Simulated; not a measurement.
# Ta6Sb2Tl4F4, r2SCAN: a self-consistent calculation at fixed positions

Program: an electronic-structure code (development build), plane waves with its own PAW datasets. The cell is a stack of two films. It was generated, and needn't be a real material.

## Input

Lengths are in Å, energies in eV and positions fractional. Keys for the starting density, mixing and convergence are left out.

```yaml
crystal:
  lattice:
    - [5.316428, 0.034246, 0.048855]
    - [-0.037237, -5.828485, 0.018306]
    - [0.105506, -0.036358, 11.609045]
  atoms:
    - { symbol: Ta, position: [0.342253, 0.28554, 0.067285] }
    - { symbol: Ta, position: [0.081689, 0.513296, 0.268209] }
    - { symbol: Ta, position: [0.346472, 0.775662, 0.063468] }
    - { symbol: Ta, position: [0.579352, 0.543048, 0.279936] }
    - { symbol: Ta, position: [0.8513, 0.069426, 0.148341] }
    - { symbol: Ta, position: [0.824993, 0.040261, 0.373785] }
    - { symbol: Sb, position: [0.28937, 0.979538, 0.254653] }
    - { symbol: Sb, position: [0.786673, 0.525701, 0.050301] }
    - { symbol: Tl, position: [0.355678, 0.178301, 0.847175] }
    - { symbol: Tl, position: [0.823101, 0.708147, 0.829332] }
    - { symbol: Tl, position: [0.863109, 0.227461, 0.569088] }
    - { symbol: Tl, position: [0.354217, 0.663602, 0.602038] }
    - { symbol: F, position: [0.328782, 0.594543, 0.873378] }
    - { symbol: F, position: [0.890609, 0.294759, 0.812016] }
    - { symbol: F, position: [0.854887, 0.573348, 0.552249] }
    - { symbol: F, position: [0.29768, 0.26535, 0.607502] }
kpoints:
  mp_grid: { grid: [4, 3, 2], shift: [0.5, 0.5, 0.5] }
magnetization:
  spin_polarized: false
scf:
  occupations: { method: fermi_dirac }
  lower_state_search: "off"
hamiltonian:
  pseudopotentials: { kind: paw }
  xc: r2scan
basis:
  ecutwfc: 500
```

## Result

- Free energy: -121729.3360 eV per cell, -7608.0835 eV per atom (its zero depends on the PAW datasets)
- Energy extrapolated to zero smearing: -121729.1717 eV per cell
- Valence electrons: 188
- k-points at the start of the run: 12
- Spin: not polarised

Electrons near each atom are the smooth valence density's integral over a sphere (radii in Å: Ta 1.40, Sb 1.40, Tl 1.40, F 0.96). The spheres may overlap, only waves up to 11 Å⁻¹ are summed, and the values aren't ionic charges.

| Atom | Electrons |
|---|---|
| Ta 1 | 11.27 |
| Ta 2 | 11.14 |
| Ta 3 | 11.19 |
| Ta 4 | 11.11 |
| Ta 5 | 11.12 |
| Ta 6 | 11.15 |
| Sb 7 | 13.44 |
| Sb 8 | 13.37 |
| Tl 9 | 11.23 |
| Tl 10 | 11.23 |
| Tl 11 | 11.44 |
| Tl 12 | 11.15 |
| F 13 | 6.68 |
| F 14 | 6.67 |
| F 15 | 6.73 |
| F 16 | 6.69 |

Long-wave Fourier components of the smooth valence density, as its integral over the cell times exp(-iG·r), in electrons:

| h k l | d, Å | Re | Im |
|---|---|---|---|
| 0 0 1 | 11.607 | 18.3 | -20.4 |
| 0 1 0 | 5.828 | -17.4 | -6.80 |
| 0 0 2 | 5.804 | -9.27 | -14.4 |
| 1 0 0 | 5.315 | 1.75 | -1.50 |
| 0 1 1 | 5.222 | -0.65 | -7.10 |
| 0 1 -1 | 5.195 | -9.41 | 16.5 |
| 1 0 1 | 4.867 | -10.8 | -9.15 |
| 1 0 -1 | 4.800 | -11.6 | -7.34 |
| 0 1 2 | 4.126 | -13.9 | 4.09 |
| 0 1 -2 | 4.099 | -5.53 | -8.18 |
| 1 0 2 | 3.956 | -9.93 | 10.1 |
| 1 -1 0 | 3.953 | 0.33 | 1.75 |
| 1 1 0 | 3.902 | 2.64 | -16.3 |
| 1 0 -2 | 3.885 | 4.56 | 5.15 |

This state isn't known to be the ground state.
